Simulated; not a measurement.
# CrK4As2, HSE06: a self-consistent calculation at fixed positions

Program: an electronic-structure code (development build), plane waves with its own PAW datasets. The cell is a known structure type with other elements put in, at an estimated volume. It was generated, and needn't be a real material.

## Input

Lengths are in Å, energies in eV and positions fractional. Keys for the starting density, mixing and convergence are left out.

```yaml
crystal:
  lattice:
    - [2.872466, 4.975256, 0.0]
    - [-2.872466, 4.975256, 0.0]
    - [0.0, -3.316834, 8.697239]
  atoms:
    - { symbol: Cr, position: [0.0, 0.0, 0.0] }
    - { symbol: K, position: [0.37615, 0.37615, 0.12845] }
    - { symbol: K, position: [0.62385, 0.62385, 0.87155] }
    - { symbol: As, position: [0.07985, 0.07985, 0.23955] }
    - { symbol: As, position: [0.92015, 0.92015, 0.76045] }
    - { symbol: K, position: [0.20833, 0.20833, 0.62499] }
    - { symbol: K, position: [0.79167, 0.79167, 0.37501] }
kpoints:
  mp_grid: { grid: [2, 2, 1], shift: [0, 0, 0] }
magnetization:
  spin_polarized: false
scf:
  occupations: { method: fermi_dirac }
hamiltonian:
  pseudopotentials: { kind: paw }
  xc: hse06
basis:
  ecutwfc: 420
```

## Result

The hybrid ran on the mesh above. Its free energy and density were then corrected to a 4×4×2 mesh, by adding the change that a PBE run showed between the two meshes.

- Free energy: -19245.1996 eV per cell, -2749.3142 eV per atom (its zero depends on the PAW datasets)
- Valence electrons: 80
- k-points at the start of the run: 3
- Spin: not polarised

Electrons near each atom are the smooth valence density's integral over a sphere (radii in Å: Cr 1.40, K 1.40, As 1.40). The spheres may overlap, only waves up to 11 Å⁻¹ are summed, and the values aren't ionic charges.

| Atom | Electrons |
|---|---|
| Cr 1 | 13.75 |
| K 2 | 7.84 |
| K 3 | 7.84 |
| As 4 | 14.34 |
| As 5 | 14.34 |
| K 6 | 7.82 |
| K 7 | 7.82 |

Long-wave Fourier components of the smooth valence density, as its integral over the cell times exp(-iG·r), in electrons:

| h k l | d, Å | Re | Im |
|---|---|---|---|
| 0 0 1 | 8.697 | 15.0 | 0.00 |
| 0 1 0 | 4.887 | 28.3 | 0.00 |
| 1 0 0 | 4.887 | 28.3 | 0.00 |
| 1 1 -1 | 4.887 | 28.3 | 0.00 |
| 0 1 -1 | 4.649 | 13.8 | 0.00 |
| 1 0 -1 | 4.649 | 13.8 | 0.00 |
| 1 1 0 | 4.649 | 13.8 | 0.00 |
| 0 0 2 | 4.349 | -13.7 | 0.00 |
| 0 1 1 | 3.956 | -5.45 | 0.00 |
| 1 0 1 | 3.956 | -5.45 | 0.00 |
| 1 1 -2 | 3.956 | -5.45 | 0.00 |
| 0 1 -2 | 3.601 | 12.0 | 0.00 |
| 1 0 -2 | 3.601 | 12.0 | 0.00 |
| 1 1 1 | 3.601 | 11.9 | 0.00 |

This state isn't known to be the ground state.
